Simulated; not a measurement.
# Pt4Sb4Fe4, PBE: a self-consistent calculation at fixed positions

Program: an electronic-structure code (development build), plane waves with its own PAW datasets. The cell is strained, with displaced atoms. It was generated, and needn't be a real material.

## Input

Lengths are in Å, energies in eV and positions fractional. Keys for the starting density, mixing and convergence are left out.

```yaml
crystal:
  lattice:
    - [6.445705, -0.014527, 0.059698]
    - [-0.014527, 6.531037, -0.00662]
    - [0.059698, -0.00662, 6.48541]
  atoms:
    - { symbol: Pt, position: [0.007902, 0.963324, 0.073901] }
    - { symbol: Pt, position: [0.53745, 0.958836, 0.517155] }
    - { symbol: Pt, position: [0.514616, 0.526542, 0.987757] }
    - { symbol: Pt, position: [0.972912, 0.467792, 0.475941] }
    - { symbol: Sb, position: [0.401032, 0.42349, 0.319152] }
    - { symbol: Sb, position: [0.191559, 0.626313, 0.752997] }
    - { symbol: Sb, position: [0.907521, 0.161857, 0.587208] }
    - { symbol: Sb, position: [0.693321, 0.903044, 0.101148] }
    - { symbol: Fe, position: [0.639826, 0.66158, 0.646376] }
    - { symbol: Fe, position: [0.884098, 0.327666, 0.14393] }
    - { symbol: Fe, position: [0.084549, 0.906211, 0.416804] }
    - { symbol: Fe, position: [0.44879, 0.15216, 0.838252] }
kpoints:
  mp_grid: { grid: [3, 3, 3], shift: [0.0, 0.5, 0.0] }
magnetization:
  spin_polarized: false
scf:
  occupations: { method: fermi_dirac }
  lower_state_search: "off"
hamiltonian:
  pseudopotentials: { kind: paw }
  xc: pbe
basis:
  ecutwfc: 420
```

## Result

- Free energy: -93937.1904 eV per cell, -7828.0992 eV per atom (its zero depends on the PAW datasets)
- Energy extrapolated to zero smearing: -93936.7065 eV per cell
- Valence electrons: 196
- k-points at the start of the run: 14
- Spin: not polarised

Electrons near each atom are the smooth valence density's integral over a sphere (radii in Å: Pt 1.40, Sb 1.40, Fe 1.40). The spheres may overlap, only waves up to 11 Å⁻¹ are summed, and the values aren't ionic charges.

| Atom | Electrons |
|---|---|
| Pt 1 | 17.44 |
| Pt 2 | 16.98 |
| Pt 3 | 17.16 |
| Pt 4 | 17.43 |
| Sb 5 | 13.08 |
| Sb 6 | 13.05 |
| Sb 7 | 13.62 |
| Sb 8 | 13.70 |
| Fe 9 | 15.63 |
| Fe 10 | 15.30 |
| Fe 11 | 15.67 |
| Fe 12 | 15.17 |

Long-wave Fourier components of the smooth valence density, as its integral over the cell times exp(-iG·r), in electrons:

| h k l | d, Å | Re | Im |
|---|---|---|---|
| 0 1 0 | 6.531 | 2.53 | 2.51 |
| 0 0 1 | 6.485 | -12.2 | -1.10 |
| 1 0 0 | 6.445 | 1.00 | 15.8 |
| 1 0 1 | 4.614 | -8.15 | -19.0 |
| 0 1 -1 | 4.606 | 8.79 | -1.54 |
| 1 -1 0 | 4.598 | 7.32 | 14.7 |
| 0 1 1 | 4.597 | -9.28 | -10.9 |
| 1 1 0 | 4.577 | 12.9 | -1.42 |
| 1 0 -1 | 4.530 | -20.8 | 26.7 |
| 1 -1 1 | 3.777 | 26.2 | -15.8 |
| 1 1 1 | 3.760 | 18.8 | -3.27 |
| 1 -1 -1 | 3.725 | 21.5 | 6.09 |
| 1 1 -1 | 3.719 | 20.3 | 26.5 |
| 0 2 0 | 3.265 | 35.3 | 9.51 |

This state isn't known to be the ground state.
